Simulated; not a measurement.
# S4Cu2Cr2, r2SCAN +U: a self-consistent calculation at fixed positions

Program: an electronic-structure code (development build), plane waves with its own PAW datasets. The cell matches entry 1525528 of the Crystallography Open Database, at 1.028 times its volume per atom.

## Input

Lengths are in Å, energies in eV and positions fractional. Keys for the starting density, mixing and convergence are left out.

```yaml
crystal:
  lattice:
    - [0.0, 2.02874301, 12.57137669]
    - [-1.75693742, -1.01436141, 12.57137669]
    - [1.75693742, -1.01436141, 12.57137669]
  atoms:
    - { symbol: S, position: [0.3675, 0.3675, 0.3675] }
    - { symbol: S, position: [0.8675, 0.8675, 0.8675] }
    - { symbol: S, position: [0.12895, 0.12895, 0.12895] }
    - { symbol: S, position: [0.62895, 0.62895, 0.62895] }
    - { symbol: Cu, position: [0.42585, 0.42585, 0.42585], spin: 1.0 }
    - { symbol: Cu, position: [0.92585, 0.92585, 0.92585], spin: -1.0 }
    - { symbol: Cr, position: [0.0, 0.0, 0.0], spin: 3.0 }
    - { symbol: Cr, position: [0.5, 0.5, 0.5], spin: -3.0 }
kpoints:
  mp_grid: { grid: [6, 6, 6], shift: [0.5, 0.5, 0.5] }
magnetization:
  spin_polarized: true
scf:
  occupations: { method: cold, width: 0.1769 }
hamiltonian:
  pseudopotentials: { kind: paw }
  xc: r2scan
  hubbard:
    projectors: all-electron-ortho-atomic
    sites:
      - { species: Cr, l: d, u: 4.78, j: 0.83 }
      - { species: Cu, l: d, u: 2.39, j: 0.47 }
basis:
  ecutwfc: 500
```

## Result

- Free energy: -23652.8836 eV per cell, -2956.6105 eV per atom (its zero depends on the PAW datasets)
- Energy extrapolated to zero smearing: -23652.8836 eV per cell
- Valence electrons: 90
- k-points at the start of the run: 28
- Spin: collinear
- Total spin moment of the cell: about 0.0 μB

Electrons near each atom are the smooth valence density's integral over a sphere (radii in Å: S 1.32, Cu 1.40, Cr 1.40). The spheres may overlap, only waves up to 11 Å⁻¹ are summed, and the values aren't ionic charges. The spin moments are the program's own, from other spheres that don't overlap.

| Atom | Electrons | Spin moment, μB |
|---|---|---|
| S 1 | 5.55 | -0.11 |
| S 2 | 5.55 | 0.11 |
| S 3 | 5.54 | 0.07 |
| S 4 | 5.54 | -0.07 |
| Cu 5 | 18.57 | 0.00 |
| Cu 6 | 18.57 | 0.00 |
| Cr 7 | 13.28 | 2.90 |
| Cr 8 | 13.28 | -2.90 |

Long-wave Fourier components of the smooth valence density, as its integral over the cell times exp(-iG·r), in electrons:

| h k l | d, Å | Re | Im |
|---|---|---|---|
| 2 2 2 | 6.286 | -4.12 | 12.2 |
| 4 4 4 | 3.143 | 31.8 | -20.4 |
| 1 1 0 | 3.004 | 35.3 | 23.4 |
| 1 0 1 | 3.004 | 35.3 | 23.4 |
| 0 1 1 | 3.004 | 35.3 | 23.4 |
| 1 2 1 | 2.896 | 0.07 | 27.1 |
| 1 1 2 | 2.896 | 0.07 | 27.1 |
| 2 1 1 | 2.896 | 0.07 | 27.1 |
| 3 3 2 | 2.557 | 1.34 | -14.3 |
| 2 3 3 | 2.557 | 1.34 | -14.3 |
| 3 2 3 | 2.557 | 1.34 | -14.3 |
| 3 4 3 | 2.368 | 12.0 | -26.0 |
| 3 3 4 | 2.368 | 12.0 | -26.0 |
| 4 3 3 | 2.368 | 12.0 | -26.0 |

This state isn't known to be the ground state.
